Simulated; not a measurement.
# Si4Tm2Ni2, a composed functional: a self-consistent calculation at fixed positions

Program: an electronic-structure code (development build), plane waves with its own PAW datasets. The cell is a known structure type with other elements put in, at an estimated volume. It was generated, and needn't be a real material.

## Input

Lengths are in Å, energies in eV and positions fractional. Keys for the starting density, mixing and convergence are left out.

```yaml
crystal:
  lattice:
    - [3.986473, 0.0, 0.0]
    - [1.993236, -8.182904, 0.0]
    - [0.0, 0.0, -3.954348]
  atoms:
    - { symbol: Si, position: [0.7495, 0.501, 0.75] }
    - { symbol: Si, position: [0.2505, 0.499, 0.25] }
    - { symbol: Tm, position: [0.1063, 0.7874, 0.75] }
    - { symbol: Tm, position: [0.8937, 0.2126, 0.25] }
    - { symbol: Ni, position: [0.3221, 0.3558, 0.75] }
    - { symbol: Ni, position: [0.6779, 0.6442, 0.25] }
    - { symbol: Si, position: [0.4596, 0.0808, 0.75] }
    - { symbol: Si, position: [0.5404, 0.9192, 0.25] }
kpoints:
  mp_grid: { grid: [5, 3, 5], shift: [0.5, 0.5, 0.0] }
magnetization:
  spin_polarized: false
scf:
  occupations: { method: fermi_dirac }
  lower_state_search: "off"
hamiltonian:
  pseudopotentials: { kind: paw }
  xc: { exchange: { rpbe: 0.57, slater: 0.43 }, correlation: pbesol }
basis:
  ecutwfc: 420
```

## Result

- Free energy: -39703.8338 eV per cell, -4962.9792 eV per atom (its zero depends on the PAW datasets)
- Energy extrapolated to zero smearing: -39703.4553 eV per cell
- Valence electrons: 98
- k-points at the start of the run: 24
- Spin: not polarised

Electrons near each atom are the smooth valence density's integral over a sphere (radii in Å: Si 1.40, Tm 1.40, Ni 1.38). The spheres may overlap, only waves up to 11 Å⁻¹ are summed, and the values aren't ionic charges.

| Atom | Electrons |
|---|---|
| Si 1 | 3.69 |
| Si 2 | 3.69 |
| Tm 3 | 20.93 |
| Tm 4 | 20.93 |
| Ni 5 | 18.28 |
| Ni 6 | 18.28 |
| Si 7 | 3.58 |
| Si 8 | 3.58 |

Long-wave Fourier components of the smooth valence density, as its integral over the cell times exp(-iG·r), in electrons:

| h k l | d, Å | Re | Im |
|---|---|---|---|
| 0 1 0 | 8.183 | -12.1 | 0.00 |
| 0 2 0 | 4.091 | -33.9 | 0.00 |
| 1 0 0 | 3.873 | 11.2 | 0.00 |
| 1 1 0 | 3.873 | 11.2 | 0.00 |
| 0 1 1 | 3.560 | -8.82 | 0.00 |
| 0 1 -1 | 3.560 | 8.82 | 0.00 |
| 1 2 0 | 3.219 | 12.0 | 0.00 |
| 1 -1 0 | 3.219 | 12.0 | 0.00 |
| 0 2 1 | 2.843 | -38.0 | 0.00 |
| 0 2 -1 | 2.843 | 38.0 | 0.00 |
| 1 0 1 | 2.767 | 40.8 | 0.00 |
| 1 0 -1 | 2.767 | -40.8 | 0.00 |
| 1 1 1 | 2.767 | -40.8 | 0.00 |
| 1 1 -1 | 2.767 | 40.8 | 0.00 |

This state isn't known to be the ground state.
